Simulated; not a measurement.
# Sb2Cs2S4, a composed functional: a self-consistent calculation at fixed positions

Program: an electronic-structure code (development build), plane waves with its own PAW datasets. The cell is a known structure type with other elements put in, then strained and with its atoms displaced. It was generated, and needn't be a real material.

## Input

Lengths are in Å, energies in eV and positions fractional. Keys for the starting density, mixing and convergence are left out.

```yaml
crystal:
  lattice:
    - [3.84374, 6.296357, -0.021773]
    - [3.943226, -6.356844, 0.028863]
    - [2.413583, 0.00374, -5.675146]
  atoms:
    - { symbol: Sb, position: [0.022188, 0.035485, 0.728202] }
    - { symbol: Sb, position: [0.010964, 0.00344, 0.235311] }
    - { symbol: Cs, position: [0.392088, 0.704658, 0.687118] }
    - { symbol: Cs, position: [0.623141, 0.347357, 0.248487] }
    - { symbol: S, position: [0.294353, 0.09753, 0.890399] }
    - { symbol: S, position: [0.913235, 0.723624, 0.592742] }
    - { symbol: S, position: [0.704528, 0.921505, 0.074608] }
    - { symbol: S, position: [0.071092, 0.257496, 0.43903] }
kpoints:
  mp_grid: { grid: [3, 3, 3], shift: [0.0, 0.0, 0.0] }
magnetization:
  spin_polarized: false
scf:
  occupations: { method: fermi_dirac }
  lower_state_search: "off"
hamiltonian:
  pseudopotentials: { kind: paw }
  xc:
    exchange: { pbe: { weight: 1.0, kappa: 0.8, mu: 0.1191 } }
    correlation: pbe
basis:
  ecutwfc: 420
```

## Result

- Free energy: -27454.7782 eV per cell, -3431.8473 eV per atom (its zero depends on the PAW datasets)
- Energy extrapolated to zero smearing: -27454.7342 eV per cell
- Valence electrons: 72
- k-points at the start of the run: 14
- Spin: not polarised

Electrons near each atom are the smooth valence density's integral over a sphere (radii in Å: Sb 1.40, Cs 1.40, S 1.32). The spheres may overlap, only waves up to 11 Å⁻¹ are summed, and the values aren't ionic charges.

| Atom | Electrons |
|---|---|
| Sb 1 | 13.79 |
| Sb 2 | 13.35 |
| Cs 3 | 6.68 |
| Cs 4 | 6.68 |
| S 5 | 5.47 |
| S 6 | 5.36 |
| S 7 | 5.31 |
| S 8 | 5.80 |

Long-wave Fourier components of the smooth valence density, as the integral over the cell of the density times exp(-iG·r), in electrons:

| h k l | d, Å | Re | Im |
|---|---|---|---|
| 1 -1 0 | 6.326 | 28.7 | 0.13 |
| 0 1 0 | 6.284 | 27.3 | -2.67 |
| 1 0 0 | 6.190 | 21.6 | -1.69 |
| 0 0 1 | 5.677 | -3.37 | 1.23 |
| 0 1 1 | 5.173 | -1.59 | 0.16 |
| 1 0 1 | 5.150 | 2.94 | 2.29 |
| 1 -1 1 | 4.242 | -3.52 | -2.00 |
| 1 -1 -1 | 4.209 | 2.11 | -1.36 |
| 1 1 1 | 3.767 | 3.14 | -0.30 |
| 1 -2 0 | 3.663 | 26.2 | 6.18 |
| 0 1 -1 | 3.644 | 11.9 | -2.21 |
| 1 0 -1 | 3.615 | -14.3 | 1.25 |
| 2 -1 0 | 3.607 | 25.4 | -1.52 |
| 1 1 0 | 3.584 | 17.8 | -6.20 |

This state isn't known to be the ground state.
